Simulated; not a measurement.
# Eu2Hg4, PBE: a self-consistent calculation at fixed positions

Program: an electronic-structure code (development build), plane waves with its own PAW datasets. The cell is a slab in vacuum. It was generated, and needn't be a real material.

## Input

Lengths are in Å, energies in eV and positions fractional. Keys for the starting density, mixing and convergence are left out.

```yaml
crystal:
  lattice:
    - [4.769639, 0.0, 0.0]
    - [-2.332403, 4.288854, 0.0]
    - [0.0, 0.0, 18.966361]
  atoms:
    - { symbol: Eu, position: [0.000896, 0.980706, 0.154961] }
    - { symbol: Eu, position: [0.044686, 0.004414, 0.324983] }
    - { symbol: Hg, position: [0.330189, 0.619146, 0.049917] }
    - { symbol: Hg, position: [0.421815, 0.725027, 0.226816] }
    - { symbol: Hg, position: [0.618561, 0.356237, 0.065258] }
    - { symbol: Hg, position: [0.738952, 0.366563, 0.240191] }
kpoints:
  mp_grid: { grid: [4, 4, 1], shift: [0.0, 0.5, 0.0] }
magnetization:
  spin_polarized: false
scf:
  occupations: { method: fermi_dirac }
  lower_state_search: "off"
hamiltonian:
  pseudopotentials: { kind: paw }
  xc: pbe
basis:
  ecutwfc: 420
```

## Result

- Free energy: -72772.5060 eV per cell, -12128.7510 eV per atom (its zero depends on the PAW datasets)
- Energy extrapolated to zero smearing: -72771.6102 eV per cell
- Valence electrons: 114
- k-points at the start of the run: 8
- Spin: not polarised

Electrons near each atom are the smooth valence density's integral over a sphere (radii in Å: Eu 1.40, Hg 1.40). The spheres may overlap, only waves up to 11 Å⁻¹ are summed, and the values aren't ionic charges.

| Atom | Electrons |
|---|---|
| Eu 1 | 14.85 |
| Eu 2 | 14.75 |
| Hg 3 | 18.79 |
| Hg 4 | 18.79 |
| Hg 5 | 18.83 |
| Hg 6 | 18.76 |

Long-wave Fourier components of the smooth valence density, as its integral over the cell times exp(-iG·r), in electrons:

| h k l | d, Å | Re | Im |
|---|---|---|---|
| 0 0 1 | 18.966 | 42.8 | -81.8 |
| 0 0 2 | 9.483 | -23.9 | -34.8 |
| 0 0 3 | 6.322 | 5.78 | 1.83 |
| 0 0 4 | 4.742 | 20.1 | -22.4 |
| 0 1 0 | 4.289 | -9.47 | 3.36 |
| 1 0 0 | 4.190 | -9.68 | 1.72 |
| 0 1 1 | 4.183 | -16.2 | 0.57 |
| 0 1 -1 | 4.183 | -22.1 | 2.19 |
| 1 -1 0 | 4.147 | 3.03 | -1.54 |
| 1 0 1 | 4.091 | -12.6 | -0.98 |
| 1 0 -1 | 4.091 | -22.9 | -2.84 |
| 1 -1 1 | 4.051 | -6.58 | -0.98 |
| 1 -1 -1 | 4.051 | -2.34 | 5.02 |
| 0 1 2 | 3.908 | -12.4 | 10.4 |

This state isn't known to be the ground state.
